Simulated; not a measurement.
# Nd4F4S4, PBE: a self-consistent calculation at fixed positions

Program: an electronic-structure code (development build), plane waves with its own PAW datasets. The cell is disordered. It was generated, and needn't be a real material.

## Input

Lengths are in Å, energies in eV and positions fractional. Keys for the starting density, mixing and convergence are left out.

```yaml
crystal:
  lattice:
    - [4.286009, 4.878625, 1.601746]
    - [-6.421393, 1.543455, -1.302754]
    - [-0.286889, 0.274757, 5.873236]
  atoms:
    - { symbol: Nd, position: [0.533979, 0.549937, 0.645456] }
    - { symbol: Nd, position: [0.854949, 0.512243, 0.02121] }
    - { symbol: Nd, position: [0.239876, 0.802201, 0.492561] }
    - { symbol: Nd, position: [0.817334, 0.218284, 0.485861] }
    - { symbol: F, position: [0.090329, 0.196414, 0.714411] }
    - { symbol: F, position: [0.767922, 0.854134, 0.24102] }
    - { symbol: F, position: [0.073232, 0.91159, 0.206446] }
    - { symbol: F, position: [0.084122, 0.261831, 0.033447] }
    - { symbol: S, position: [0.351599, 0.813986, 0.965714] }
    - { symbol: S, position: [0.250498, 0.081062, 0.911462] }
    - { symbol: S, position: [0.725418, 0.029061, 0.026322] }
    - { symbol: S, position: [0.363838, 0.299384, 0.235406] }
kpoints:
  mp_grid: { grid: [3, 3, 3], shift: [0.5, 0.5, 0.0] }
magnetization:
  spin_polarized: false
scf:
  occupations: { method: fermi_dirac }
  lower_state_search: "off"
hamiltonian:
  pseudopotentials: { kind: paw }
  xc: pbe
basis:
  ecutwfc: 420
```

## Result

- Free energy: -36158.1500 eV per cell, -3013.1792 eV per atom (its zero depends on the PAW datasets)
- Energy extrapolated to zero smearing: -36156.9756 eV per cell
- Valence electrons: 108
- k-points at the start of the run: 14
- Spin: not polarised

Electrons near each atom are the smooth valence density's integral over a sphere (radii in Å: Nd 1.40, F 0.96, S 1.32). The spheres may overlap, only waves up to 11 Å⁻¹ are summed, and the values aren't ionic charges.

| Atom | Electrons |
|---|---|
| Nd 1 | 11.53 |
| Nd 2 | 11.55 |
| Nd 3 | 11.54 |
| Nd 4 | 11.52 |
| F 5 | 6.70 |
| F 6 | 6.72 |
| F 7 | 6.77 |
| F 8 | 6.73 |
| S 9 | 5.47 |
| S 10 | 5.48 |
| S 11 | 5.37 |
| S 12 | 5.33 |

Long-wave Fourier components of the smooth valence density, as the integral over the cell of the density times exp(-iG·r), in electrons:

| h k l | d, Å | Re | Im |
|---|---|---|---|
| 0 1 0 | 5.865 | 4.64 | -3.65 |
| 0 0 1 | 5.711 | 3.17 | -4.11 |
| 1 0 0 | 5.708 | 12.2 | -0.63 |
| 1 -1 0 | 5.650 | 3.37 | 1.36 |
| 1 -1 1 | 4.549 | -0.28 | -3.87 |
| 1 0 1 | 4.522 | 15.7 | -6.76 |
| 0 1 -1 | 4.134 | -5.85 | 6.49 |
| 0 1 1 | 4.050 | 6.64 | -13.0 |
| 1 0 -1 | 3.681 | 2.50 | 8.37 |
| 1 -1 -1 | 3.635 | 9.51 | -5.03 |
| 1 1 0 | 3.367 | 11.6 | -18.2 |
| 1 -2 0 | 3.332 | -14.4 | 11.0 |
| 2 -1 0 | 3.245 | -11.2 | -2.27 |
| 2 -1 1 | 3.170 | 13.4 | -5.40 |

This state isn't known to be the ground state. Spin polarisation was switched off, and a magnetic state may lie much lower.
